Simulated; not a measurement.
# PLiS4Zn, PBEsol: a self-consistent calculation at fixed positions

Program: an electronic-structure code (development build), plane waves with its own PAW datasets. The cell matches entry 1531663 of the Crystallography Open Database, at 0.983 times its volume per atom.

## Input

Lengths are in Å, energies in eV and positions fractional. Keys for the starting density, mixing and convergence are left out.

```yaml
crystal:
  lattice:
    - [0.0, 5.70516, 0.0]
    - [5.70516, 0.0, 0.0]
    - [2.85258, 2.85258, -4.431492]
  atoms:
    - { symbol: P, position: [0.75, 0.25, 0.5] }
    - { symbol: Li, position: [0.5, 0.5, 0.0] }
    - { symbol: S, position: [0.412, 0.9223, 0.7304] }
    - { symbol: S, position: [0.0777, 0.1424, 0.2696] }
    - { symbol: S, position: [0.8576, 0.3473, 0.7304] }
    - { symbol: S, position: [0.6527, 0.588, 0.2696] }
    - { symbol: Zn, position: [0.0, 0.0, 0.0] }
kpoints:
  mp_grid: { grid: [4, 4, 4], shift: [0.0, 0.0, 0.0] }
magnetization:
  spin_polarized: false
scf:
  occupations: { method: fermi_dirac }
  lower_state_search: "off"
hamiltonian:
  pseudopotentials: { kind: paw }
  xc: pbesol
basis:
  ecutwfc: 420
```

## Result

- Free energy: -7768.2202 eV per cell, -1109.7457 eV per atom (its zero depends on the PAW datasets)
- Energy extrapolated to zero smearing: -7768.2202 eV per cell
- Valence electrons: 44
- k-points at the start of the run: 14
- Spin: not polarised

Electrons near each atom are the smooth valence density's integral over a sphere (radii in Å: P 1.39, Li 1.40, S 1.32, Zn 1.40). The spheres may overlap, only waves up to 11 Å⁻¹ are summed, and the values aren't ionic charges.

| Atom | Electrons |
|---|---|
| P 1 | 5.69 |
| Li 2 | 2.94 |
| S 3 | 5.50 |
| S 4 | 5.50 |
| S 5 | 5.50 |
| S 6 | 5.50 |
| Zn 7 | 11.51 |

Long-wave Fourier components of the smooth valence density, as its integral over the cell times exp(-iG·r), in electrons:

| h k l | d, Å | Re | Im |
|---|---|---|---|
| 0 1 0 | 4.797 | 8.18 | -5.77 |
| 0 1 1 | 4.797 | 8.18 | 5.77 |
| 1 0 0 | 4.797 | 8.18 | 5.77 |
| 1 0 1 | 4.797 | 8.18 | -5.77 |
| 0 0 1 | 4.431 | 7.09 | 0.00 |
| 1 1 1 | 4.034 | 8.49 | 0.00 |
| 1 -1 0 | 4.034 | 8.49 | 0.00 |
| 1 1 0 | 2.983 | 11.9 | -9.84 |
| 1 1 2 | 2.983 | 11.9 | 9.84 |
| 1 -1 1 | 2.983 | 11.9 | -9.84 |
| 1 -1 -1 | 2.983 | 11.9 | 9.84 |
| 0 2 1 | 2.853 | 2.71 | 0.00 |
| 2 0 1 | 2.853 | 2.71 | 0.00 |
| 0 1 2 | 2.623 | 5.81 | -0.07 |

This state isn't known to be the ground state.
